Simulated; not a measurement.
# SmAl2Si2, r2SCAN: a self-consistent calculation at fixed positions

Program: an electronic-structure code (development build), plane waves with its own PAW datasets. The cell is strained, with displaced atoms. It was generated, and needn't be a real material.

## Input

Lengths are in Å, energies in eV and positions fractional. Keys for the starting density, mixing and convergence are left out.

```yaml
crystal:
  lattice:
    - [4.156686, -0.051668, 0.003386]
    - [-2.123088, 3.706704, 0.01891]
    - [0.005418, 0.038064, 6.78794]
  atoms:
    - { symbol: Sm, position: [0.005977, 0.970892, 0.977022] }
    - { symbol: Al, position: [0.296113, 0.607182, 0.63639] }
    - { symbol: Al, position: [0.690799, 0.347196, 0.376942] }
    - { symbol: Si, position: [0.30753, 0.658865, 0.24136] }
    - { symbol: Si, position: [0.637385, 0.297019, 0.748683] }
kpoints:
  mp_grid: { grid: [5, 5, 3], shift: [0.5, 0.5, 0.5] }
magnetization:
  spin_polarized: false
scf:
  occupations: { method: fermi_dirac }
  lower_state_search: standard
hamiltonian:
  pseudopotentials: { kind: paw }
  xc: r2scan
basis:
  ecutwfc: 500
```

## Result

- Free energy: -10613.8171 eV per cell, -2122.7634 eV per atom (its zero depends on the PAW datasets)
- Energy extrapolated to zero smearing: -10613.7504 eV per cell
- Valence electrons: 30
- k-points at the start of the run: 38
- Spin: not polarised

Electrons near each atom are the smooth valence density's integral over a sphere (radii in Å: Sm 1.40, Al 1.40, Si 1.40). The spheres may overlap, only waves up to 11 Å⁻¹ are summed, and the values aren't ionic charges.

| Atom | Electrons |
|---|---|
| Sm 1 | 13.79 |
| Al 2 | 2.13 |
| Al 3 | 2.10 |
| Si 4 | 3.42 |
| Si 5 | 3.59 |

Long-wave Fourier components of the smooth valence density, as the integral over the cell of the density times exp(-iG·r), in electrons:

| h k l | d, Å | Re | Im |
|---|---|---|---|
| 0 0 1 | 6.788 | 10.9 | 2.12 |
| 0 1 0 | 3.680 | 7.33 | 1.47 |
| 1 -1 0 | 3.657 | 7.09 | -2.26 |
| 1 0 0 | 3.581 | 7.82 | -0.73 |
| 0 0 2 | 3.394 | 6.13 | 2.63 |
| 0 1 1 | 3.250 | 11.2 | 3.42 |
| 1 -1 -1 | 3.225 | 7.61 | -3.41 |
| 0 1 -1 | 3.220 | 8.01 | 0.33 |
| 1 -1 1 | 3.214 | 11.0 | -0.49 |
| 1 0 1 | 3.177 | 7.93 | 0.48 |
| 1 0 -1 | 3.158 | 10.5 | -1.37 |
| 0 1 2 | 2.509 | 7.02 | 3.37 |
| 1 -1 -2 | 2.493 | 6.60 | -3.46 |
| 1 -1 2 | 2.483 | 7.80 | 0.56 |

This state isn't known to be the ground state. Spin polarisation was switched off, and a magnetic state may lie much lower.
